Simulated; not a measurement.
# F12Ga2PtCa, a composed functional: a self-consistent calculation at fixed positions

Program: an electronic-structure code (development build), plane waves with its own PAW datasets. The cell is a stack of two films. It was generated, and needn't be a real material.

## Input

Lengths are in Å, energies in eV and positions fractional. Keys for the starting density, mixing and convergence are left out.

```yaml
crystal:
  lattice:
    - [6.514975, 0.374045, -0.068599]
    - [1.599764, -4.322236, -0.141667]
    - [-0.086566, 0.226543, 8.704762]
  atoms:
    - { symbol: F, position: [0.020228, 0.239271, 0.125997] }
    - { symbol: F, position: [0.971014, 0.63701, 0.328497] }
    - { symbol: F, position: [0.031348, 0.728474, 0.039099] }
    - { symbol: F, position: [0.481773, 0.602798, 0.283865] }
    - { symbol: F, position: [0.521735, 0.194964, 0.077455] }
    - { symbol: F, position: [0.462632, 0.103163, 0.36823] }
    - { symbol: Ga, position: [0.249954, 0.421691, 0.206064] }
    - { symbol: Ga, position: [0.699827, 0.697129, 0.449484] }
    - { symbol: Pt, position: [0.169686, 0.61406, 0.644645] }
    - { symbol: F, position: [0.896273, 0.613756, 0.768444] }
    - { symbol: F, position: [0.982005, 0.005087, 0.600854] }
    - { symbol: F, position: [0.786312, 0.130588, 0.956176] }
    - { symbol: F, position: [0.439111, 0.614985, 0.528439] }
    - { symbol: F, position: [0.350475, 0.21582, 0.694513] }
    - { symbol: F, position: [0.285772, 0.715293, 0.818702] }
    - { symbol: Ca, position: [0.539761, 0.92368, 0.888119] }
kpoints:
  mp_grid: { grid: [3, 4, 2], shift: [0.0, 0.0, 0.5] }
magnetization:
  spin_polarized: false
scf:
  occupations: { method: fermi_dirac }
  lower_state_search: "off"
hamiltonian:
  pseudopotentials: { kind: paw }
  xc: { exchange: r2scan, correlation: pbesol }
basis:
  ecutwfc: 500
```

## Result

- Free energy: -31694.4060 eV per cell, -1980.9004 eV per atom (its zero depends on the PAW datasets)
- Energy extrapolated to zero smearing: -31694.2654 eV per cell
- Valence electrons: 138
- k-points at the start of the run: 12
- Spin: not polarised

Electrons near each atom are the smooth valence density's integral over a sphere (radii in Å: F 0.96, Ga 1.40, Pt 1.40, Ca 1.40). The spheres may overlap, only waves up to 11 Å⁻¹ are summed, and the values aren't ionic charges.

| Atom | Electrons |
|---|---|
| F 1 | 6.61 |
| F 2 | 6.69 |
| F 3 | 6.54 |
| F 4 | 6.74 |
| F 5 | 6.74 |
| F 6 | 6.68 |
| Ga 7 | 11.73 |
| Ga 8 | 11.61 |
| Pt 9 | 17.34 |
| F 10 | 6.65 |
| F 11 | 6.72 |
| F 12 | 6.60 |
| F 13 | 6.73 |
| F 14 | 6.77 |
| F 15 | 6.85 |
| Ca 16 | 8.65 |

Long-wave Fourier components of the smooth valence density, as its integral over the cell times exp(-iG·r), in electrons:

| h k l | d, Å | Re | Im |
|---|---|---|---|
| 0 0 1 | 8.693 | -7.49 | 2.43 |
| 1 0 0 | 6.240 | -2.06 | -17.4 |
| 1 0 -1 | 5.074 | -0.74 | -3.79 |
| 1 0 1 | 5.065 | 9.84 | 11.2 |
| 0 1 0 | 4.402 | -17.5 | 19.1 |
| 0 0 2 | 4.347 | -5.31 | -8.55 |
| 1 1 0 | 4.226 | -11.7 | 28.1 |
| 0 1 -1 | 4.018 | 28.3 | -29.1 |
| 1 1 -1 | 3.885 | 5.43 | -1.92 |
| 0 1 1 | 3.842 | 0.13 | -11.4 |
| 1 1 1 | 3.722 | -1.68 | 16.1 |
| 1 0 -2 | 3.570 | 21.1 | 46.1 |
| 1 0 2 | 3.563 | -28.5 | 3.49 |
| 1 -1 0 | 3.185 | -4.66 | 8.46 |

This state isn't known to be the ground state.
